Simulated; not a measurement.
# F4V2, r2SCANh: a self-consistent calculation at fixed positions

Program: an electronic-structure code (development build), plane waves with its own PAW datasets. The cell is a known structure type with other elements put in, at an estimated volume. It was generated, and needn't be a real material.

## Input

Lengths are in Å, energies in eV and positions fractional. Keys for the starting density, mixing and convergence are left out.

```yaml
crystal:
  lattice:
    - [4.793338, 0.0, 0.0]
    - [0.0, 4.793338, 0.0]
    - [0.0, 0.0, 3.26509]
  atoms:
    - { symbol: F, position: [0.3046, 0.3046, 0.0] }
    - { symbol: F, position: [0.1954, 0.8046, 0.5] }
    - { symbol: F, position: [0.6954, 0.6954, 0.0] }
    - { symbol: F, position: [0.8046, 0.1954, 0.5] }
    - { symbol: V, position: [0.0, 0.0, 0.0], spin: 2.0 }
    - { symbol: V, position: [0.5, 0.5, 0.5], spin: 2.0 }
kpoints:
  mp_grid: { grid: [2, 2, 3], shift: [0, 0, 0] }
magnetization:
  spin_polarized: true
scf:
  occupations: { method: fermi_dirac }
hamiltonian:
  pseudopotentials: { kind: paw }
  xc: r2scanh
basis:
  ecutwfc: 500
```

## Result

The hybrid ran on the mesh above. Its free energy and density were then corrected to a 4×4×6 mesh, by adding the change that an r2SCAN run showed between the two meshes.

- Free energy: -9078.5876 eV per cell, -1513.0979 eV per atom (its zero depends on the PAW datasets)
- Valence electrons: 54
- k-points at the start of the run: 6
- Spin: collinear
- Total spin moment of the cell: about 6.0 μB

Electrons near each atom are the smooth valence density's integral over a sphere (radii in Å: F 0.96, V 1.40). The spheres may overlap, only waves up to 11 Å⁻¹ are summed, and the values aren't ionic charges. The spin moments are the program's own, from other spheres that don't overlap.

| Atom | Electrons | Spin moment, μB |
|---|---|---|
| F 1 | 6.79 | 0.03 |
| F 2 | 6.79 | 0.03 |
| F 3 | 6.79 | 0.03 |
| F 4 | 6.79 | 0.03 |
| V 5 | 12.19 | 2.28 |
| V 6 | 12.19 | 2.28 |

Long-wave Fourier components of the smooth valence density, as its integral over the cell times exp(-iG·r), in electrons:

| h k l | d, Å | Re | Im |
|---|---|---|---|
| 1 1 0 | 3.389 | 20.6 | 0.00 |
| 1 -1 0 | 3.389 | 20.6 | 0.00 |
| 0 1 1 | 2.699 | 8.61 | 0.00 |
| 0 1 -1 | 2.699 | 8.61 | 0.00 |
| 1 0 1 | 2.699 | 8.61 | 0.00 |
| 1 0 -1 | 2.699 | 8.61 | 0.00 |
| 0 2 0 | 2.397 | -0.54 | 0.00 |
| 2 0 0 | 2.397 | -0.54 | 0.00 |
| 1 1 1 | 2.352 | -16.6 | 0.00 |
| 1 1 -1 | 2.352 | -16.6 | 0.00 |
| 1 -1 1 | 2.352 | 16.6 | 0.00 |
| 1 -1 -1 | 2.352 | 16.6 | 0.00 |
| 1 2 0 | 2.144 | 10.3 | 0.00 |
| 1 -2 0 | 2.144 | -10.3 | 0.00 |

This state isn't known to be the ground state. A hybrid can settle in a wrong state on a partly filled d or f shell, so these values are doubtful.
